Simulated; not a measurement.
# Mn2Cl4, PBE: a self-consistent calculation at fixed positions

Program: an electronic-structure code (development build), plane waves with its own PAW datasets. The cell is strained, with displaced atoms. It was generated, and needn't be a real material.

## Input

Lengths are in Å, energies in eV and positions fractional. Keys for the starting density, mixing and convergence are left out.

```yaml
crystal:
  lattice:
    - [5.513469, 3.334028, -0.095665]
    - [-1.734915, 3.155787, 0.00086]
    - [1.761575, 1.068894, 5.737545]
  atoms:
    - { symbol: Mn, position: [0.970141, 0.047379, 0.038941] }
    - { symbol: Mn, position: [0.500981, 0.497097, 0.993607] }
    - { symbol: Cl, position: [0.262632, 0.524741, 0.724417] }
    - { symbol: Cl, position: [0.719083, 0.018959, 0.743042] }
    - { symbol: Cl, position: [0.276739, 0.017277, 0.26288] }
    - { symbol: Cl, position: [0.758482, 0.500666, 0.250883] }
kpoints:
  mp_grid: { grid: [3, 5, 3], shift: [0.0, 0.0, 0.5] }
magnetization:
  spin_polarized: false
scf:
  occupations: { method: fermi_dirac }
  lower_state_search: "off"
hamiltonian:
  pseudopotentials: { kind: paw }
  xc: pbe
basis:
  ecutwfc: 420
```

## Result

- Free energy: -12116.1436 eV per cell, -2019.3573 eV per atom (its zero depends on the PAW datasets)
- Energy extrapolated to zero smearing: -12115.9210 eV per cell
- Valence electrons: 58
- k-points at the start of the run: 23
- Spin: not polarised

Electrons near each atom are the smooth valence density's integral over a sphere (radii in Å: Mn 1.40, Cl 1.28). The spheres may overlap, only waves up to 11 Å⁻¹ are summed, and the values aren't ionic charges.

| Atom | Electrons |
|---|---|
| Mn 1 | 14.03 |
| Mn 2 | 14.06 |
| Cl 3 | 6.12 |
| Cl 4 | 6.16 |
| Cl 5 | 6.14 |
| Cl 6 | 6.23 |

Long-wave Fourier components of the smooth valence density, as the integral over the cell of the density times exp(-iG·r), in electrons:

| h k l | d, Å | Re | Im |
|---|---|---|---|
| 1 0 0 | 6.092 | -2.54 | 2.49 |
| 0 0 1 | 5.768 | 24.4 | -2.67 |
| 1 0 1 | 5.091 | 0.29 | -0.99 |
| 1 0 -1 | 3.641 | -1.04 | 6.92 |
| 0 1 0 | 3.598 | -0.50 | -3.88 |
| 1 1 0 | 3.152 | 20.5 | -0.97 |
| 2 0 1 | 3.147 | 24.6 | 1.67 |
| 0 1 1 | 3.055 | -1.87 | -6.01 |
| 0 1 -1 | 3.051 | 0.62 | -0.43 |
| 1 -1 0 | 3.047 | 17.8 | 4.47 |
| 2 0 0 | 3.046 | 6.48 | 4.54 |
| 1 0 2 | 3.010 | 0.58 | -3.99 |
| 1 1 1 | 2.986 | 6.43 | -1.79 |
| 1 -1 1 | 2.893 | 7.14 | 1.30 |

This state isn't known to be the ground state. Spin polarisation was switched off, and a magnetic state may lie much lower.
